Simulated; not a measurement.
# CoO3La, r2SCAN +U: a self-consistent calculation at fixed positions

Program: an electronic-structure code (development build), plane waves with its own PAW datasets. The cell is a known structure type with other elements put in, at an estimated volume. It was generated, and needn't be a real material.

## Input

Lengths are in Å, energies in eV and positions fractional. Keys for the starting density, mixing and convergence are left out.

```yaml
crystal:
  lattice:
    - [3.83465706, 0.0, 0.0]
    - [0.0, 3.83465706, 0.0]
    - [0.0, 0.0, 3.83465706]
  atoms:
    - { symbol: Co, position: [0.0, 0.0, 0.0], spin: 4.0 }
    - { symbol: O, position: [0.5, 0.0, 0.0] }
    - { symbol: O, position: [0.0, 0.5, 0.0] }
    - { symbol: O, position: [0.0, 0.0, 0.5] }
    - { symbol: La, position: [0.5, 0.5, 0.5] }
kpoints:
  mp_grid: { grid: [5, 5, 5], shift: [0.5, 0.5, 0.5] }
magnetization:
  spin_polarized: true
scf:
  occupations: { method: fermi_dirac }
hamiltonian:
  pseudopotentials: { kind: paw }
  xc: r2scan
  hubbard:
    projectors: all-electron-ortho-atomic
    sites: [{ species: Co, l: d, u_eff: 6.55 }]
basis:
  ecutwfc: 500
```

## Result

- Free energy: -13104.3304 eV per cell, -2620.8661 eV per atom (its zero depends on the PAW datasets)
- Energy extrapolated to zero smearing: -13104.3221 eV per cell
- Valence electrons: 46
- k-points at the start of the run: 63 (the crystal's symmetry wasn't imposed)
- Spin: collinear
- Total spin moment of the cell: about 2.0 μB

Electrons near each atom are the smooth valence density's integral over a sphere (radii in Å: Co 1.39, O 0.95, La 1.40). The spheres may overlap, only waves up to 11 Å⁻¹ are summed, and the values aren't ionic charges. The spin moments are the program's own, from other spheres that don't overlap.

| Atom | Electrons | Spin moment, μB |
|---|---|---|
| Co 1 | 17.74 | 2.21 |
| O 2 | 5.76 | -0.13 |
| O 3 | 5.76 | -0.13 |
| O 4 | 5.76 | -0.13 |
| La 5 | 8.03 | 0.01 |

Eigenvalues of the Hubbard occupation matrices (spin up; spin down):

- Co 1 3d: 0.87 0.87 1.00 1.00 1.00; 0.06 0.16 0.16 0.99 0.99

Long-wave Fourier components of the smooth valence density, as its integral over the cell times exp(-iG·r), in electrons:

| h k l | d, Å | Re | Im |
|---|---|---|---|
| 0 0 1 | 3.835 | 13.2 | 0.00 |
| 0 1 0 | 3.835 | 13.2 | 0.00 |
| 1 0 0 | 3.835 | 13.2 | 0.00 |
| 0 1 1 | 2.712 | 10.8 | 0.00 |
| 0 1 -1 | 2.712 | 10.8 | 0.00 |
| 1 0 1 | 2.712 | 10.8 | 0.00 |
| 1 0 -1 | 2.712 | 10.8 | 0.00 |
| 1 1 0 | 2.712 | 10.8 | 0.00 |
| 1 -1 0 | 2.712 | 10.8 | 0.00 |
| 1 1 1 | 2.214 | -2.06 | 0.00 |
| 1 1 -1 | 2.214 | -2.11 | 0.00 |
| 1 -1 1 | 2.214 | -2.11 | 0.00 |
| 1 -1 -1 | 2.214 | -2.11 | 0.00 |
| 0 0 2 | 1.917 | 18.9 | 0.00 |

This state isn't known to be the ground state.
